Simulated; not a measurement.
# Zn2Fe4O8, a composed functional: a self-consistent calculation at fixed positions

Program: an electronic-structure code (development build), plane waves with its own PAW datasets. The cell is a known structure type with other elements put in, at an estimated volume. It was generated, and needn't be a real material.

## Input

Lengths are in Å, energies in eV and positions fractional. Keys for the starting density, mixing and convergence are left out.

```yaml
crystal:
  lattice:
    - [0.0, 5.679888, 0.0]
    - [5.679888, 0.0, 0.0]
    - [2.839944, 2.839944, -4.584013]
  atoms:
    - { symbol: Zn, position: [0.0, 0.0, 0.0] }
    - { symbol: Zn, position: [0.75, 0.25, 0.5] }
    - { symbol: Fe, position: [0.875, 0.625, 0.75] }
    - { symbol: Fe, position: [0.375, 0.625, 0.25] }
    - { symbol: Fe, position: [0.375, 0.625, 0.75] }
    - { symbol: Fe, position: [0.375, 0.125, 0.25] }
    - { symbol: O, position: [0.613, 0.386, 0.228] }
    - { symbol: O, position: [0.136, 0.409, 0.728] }
    - { symbol: O, position: [0.159, 0.386, 0.228] }
    - { symbol: O, position: [0.136, 0.863, 0.728] }
    - { symbol: O, position: [0.137, 0.864, 0.272] }
    - { symbol: O, position: [0.614, 0.387, 0.772] }
    - { symbol: O, position: [0.591, 0.864, 0.272] }
    - { symbol: O, position: [0.614, 0.841, 0.772] }
kpoints:
  mp_grid: { grid: [4, 4, 4], shift: [0.0, 0.0, 0.0] }
magnetization:
  spin_polarized: false
scf:
  occupations: { method: cold, width: 0.1831 }
  lower_state_search: "off"
hamiltonian:
  pseudopotentials: { kind: paw }
  xc: { exchange: b88, correlation: lyp }
basis:
  ecutwfc: 420
```

## Result

- Free energy: -29161.9309 eV per cell, -2082.9951 eV per atom (its zero depends on the PAW datasets)
- Energy extrapolated to zero smearing: -29161.9272 eV per cell
- Valence electrons: 136
- k-points at the start of the run: 13
- Spin: not polarised

Electrons near each atom are the smooth valence density's integral over a sphere (radii in Å: Zn 1.40, Fe 1.40, O 0.95). The spheres may overlap, only waves up to 11 Å⁻¹ are summed, and the values aren't ionic charges.

| Atom | Electrons |
|---|---|
| Zn 1 | 11.65 |
| Zn 2 | 11.65 |
| Fe 3 | 16.38 |
| Fe 4 | 16.38 |
| Fe 5 | 16.38 |
| Fe 6 | 16.38 |
| O 7 | 5.69 |
| O 8 | 5.69 |
| O 9 | 5.69 |
| O 10 | 5.69 |
| O 11 | 5.69 |
| O 12 | 5.69 |
| O 13 | 5.69 |
| O 14 | 5.69 |

Long-wave Fourier components of the smooth valence density, as the integral over the cell of the density times exp(-iG·r), in electrons:

| h k l | d, Å | Re | Im |
|---|---|---|---|
| 0 1 0 | 4.828 | -12.5 | 12.5 |
| 0 1 1 | 4.828 | -12.5 | -12.5 |
| 1 0 0 | 4.828 | -12.5 | -12.5 |
| 1 0 1 | 4.828 | -12.5 | 12.5 |
| 1 1 0 | 3.021 | 17.5 | 0.00 |
| 1 1 2 | 3.021 | 17.5 | 0.00 |
| 1 -1 1 | 3.021 | 17.5 | 0.00 |
| 1 -1 -1 | 3.021 | 17.5 | 0.00 |
| 0 2 1 | 2.840 | 17.0 | 0.00 |
| 2 0 1 | 2.840 | 17.0 | 0.00 |
| 0 1 2 | 2.691 | 22.2 | -22.2 |
| 0 1 -1 | 2.691 | 22.2 | 22.2 |
| 1 0 2 | 2.691 | 22.2 | 22.2 |
| 1 0 -1 | 2.691 | 22.2 | -22.2 |

This state isn't known to be the ground state. Spin polarisation was switched off, and a magnetic state may lie much lower.
